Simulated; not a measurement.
# P8Cu4, r2SCAN: a self-consistent calculation at fixed positions

Program: an electronic-structure code (development build), plane waves with its own PAW datasets. The cell is strained, with displaced atoms. It was generated, and needn't be a real material.

## Input

Lengths are in Å, energies in eV and positions fractional. Keys for the starting density, mixing and convergence are left out.

```yaml
crystal:
  lattice:
    - [5.650773, 0.036561, 0.034704]
    - [0.030291, 4.641844, 0.066954]
    - [2.86641, 0.114983, 6.967841]
  atoms:
    - { symbol: P, position: [0.822702, 0.108869, 0.559903] }
    - { symbol: P, position: [0.675157, 0.561765, 0.935338] }
    - { symbol: P, position: [0.174543, 0.870124, 0.410703] }
    - { symbol: P, position: [0.314959, 0.346716, 0.066103] }
    - { symbol: Cu, position: [0.703746, 0.416807, 0.407533] }
    - { symbol: Cu, position: [0.740086, 0.007646, 0.090734] }
    - { symbol: Cu, position: [0.275659, 0.557412, 0.59601] }
    - { symbol: Cu, position: [0.23805, 0.030567, 0.914006] }
    - { symbol: P, position: [0.546419, 0.742591, 0.712401] }
    - { symbol: P, position: [0.934383, 0.28115, 0.803687] }
    - { symbol: P, position: [0.411045, 0.244123, 0.319302] }
    - { symbol: P, position: [0.060658, 0.697939, 0.195525] }
kpoints:
  mp_grid: { grid: [4, 4, 3], shift: [0.5, 0.5, 0.0] }
magnetization:
  spin_polarized: false
scf:
  occupations: { method: fermi_dirac }
  lower_state_search: "off"
hamiltonian:
  pseudopotentials: { kind: paw }
  xc: r2scan
basis:
  ecutwfc: 500
```

## Result

- Free energy: -32598.0681 eV per cell, -2716.5057 eV per atom (its zero depends on the PAW datasets)
- Energy extrapolated to zero smearing: -32598.0642 eV per cell
- Valence electrons: 116
- k-points at the start of the run: 24
- Spin: not polarised

Electrons near each atom are the smooth valence density's integral over a sphere (radii in Å: P 1.39, Cu 1.40). The spheres may overlap, only waves up to 11 Å⁻¹ are summed, and the values aren't ionic charges.

| Atom | Electrons |
|---|---|
| P 1 | 5.05 |
| P 2 | 5.30 |
| P 3 | 5.19 |
| P 4 | 5.36 |
| Cu 5 | 19.09 |
| Cu 6 | 18.68 |
| Cu 7 | 19.01 |
| Cu 8 | 19.06 |
| P 9 | 4.92 |
| P 10 | 5.16 |
| P 11 | 5.16 |
| P 12 | 4.96 |

Long-wave Fourier components of the smooth valence density, as its integral over the cell times exp(-iG·r), in electrons:

| h k l | d, Å | Re | Im |
|---|---|---|---|
| 0 0 1 | 6.948 | 0.99 | -0.54 |
| 1 0 1 | 5.256 | 31.5 | 1.58 |
| 1 0 0 | 5.213 | -7.19 | -1.30 |
| 0 1 0 | 4.640 | 1.20 | -7.69 |
| 0 1 1 | 3.910 | 37.2 | -3.87 |
| 0 1 -1 | 3.809 | 49.6 | 0.01 |
| 1 0 2 | 3.603 | -2.70 | 0.17 |
| 1 0 -1 | 3.562 | -21.1 | -1.37 |
| 1 1 1 | 3.518 | -9.28 | -4.75 |
| 0 0 2 | 3.474 | 24.1 | 0.52 |
| 1 1 0 | 3.468 | 18.9 | 2.61 |
| 1 -1 0 | 3.464 | -2.56 | -0.14 |
| 1 -1 1 | 3.440 | 1.44 | 2.50 |
| 1 1 2 | 2.888 | 57.4 | 2.70 |

This state isn't known to be the ground state.
